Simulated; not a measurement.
# Sr2Re4, PBE: a self-consistent calculation at fixed positions

Program: an electronic-structure code (development build), plane waves with its own PAW datasets. The cell is a known structure type with other elements put in, then strained and with its atoms displaced. It was generated, and needn't be a real material.

## Input

Lengths are in Å, energies in eV and positions fractional. Keys for the starting density, mixing and convergence are left out.

```yaml
crystal:
  lattice:
    - [-0.022498, 3.835003, 3.812082]
    - [3.818756, -5.7e-05, 3.789641]
    - [3.830064, 3.823869, -0.011364]
  atoms:
    - { symbol: Sr, position: [0.97239, 0.028175, 0.000334] }
    - { symbol: Sr, position: [0.254101, 0.230723, 0.268251] }
    - { symbol: Re, position: [0.616645, 0.609629, 0.645602] }
    - { symbol: Re, position: [0.10147, 0.648855, 0.611538] }
    - { symbol: Re, position: [0.630351, 0.656051, 0.100447] }
    - { symbol: Re, position: [0.648996, 0.109984, 0.5958] }
kpoints:
  mp_grid: { grid: [4, 4, 4], shift: [0.5, 0.5, 0.5] }
magnetization:
  spin_polarized: false
scf:
  occupations: { method: methfessel_paxton, width: 0.2182 }
  lower_state_search: "off"
hamiltonian:
  pseudopotentials: { kind: paw }
  xc: pbe
basis:
  ecutwfc: 420
```

## Result

- Free energy: -50556.0400 eV per cell, -8426.0067 eV per atom (its zero depends on the PAW datasets)
- Energy extrapolated to zero smearing: -50556.0427 eV per cell
- Valence electrons: 80
- k-points at the start of the run: 32
- Spin: not polarised

Electrons near each atom are the smooth valence density's integral over a sphere (radii in Å: Sr 1.40, Re 1.40). The spheres may overlap, only waves up to 11 Å⁻¹ are summed, and the values aren't ionic charges.

| Atom | Electrons |
|---|---|
| Sr 1 | 8.41 |
| Sr 2 | 8.39 |
| Re 3 | 13.80 |
| Re 4 | 13.85 |
| Re 5 | 13.80 |
| Re 6 | 13.89 |

Long-wave Fourier components of the smooth valence density, as its integral over the cell times exp(-iG·r), in electrons:

| h k l | d, Å | Re | Im |
|---|---|---|---|
| 1 0 0 | 4.437 | -7.12 | 12.5 |
| 0 0 1 | 4.420 | -9.59 | 9.10 |
| 1 1 1 | 4.402 | -7.89 | -9.88 |
| 0 1 0 | 4.402 | -5.41 | 10.4 |
| 0 1 1 | 3.836 | -3.53 | -1.48 |
| 1 0 1 | 3.829 | -4.11 | 1.54 |
| 1 1 0 | 3.806 | -0.17 | -0.23 |
| 1 -1 0 | 2.714 | 8.26 | 1.27 |
| 1 0 -1 | 2.714 | 7.69 | 0.85 |
| 1 1 2 | 2.706 | 7.66 | 2.99 |
| 2 1 1 | 2.704 | 8.20 | -2.67 |
| 0 1 -1 | 2.696 | 7.93 | 3.22 |
| 1 2 1 | 2.690 | 7.85 | -5.15 |
| 1 -1 -1 | 2.319 | 12.0 | 10.9 |

This state isn't known to be the ground state.
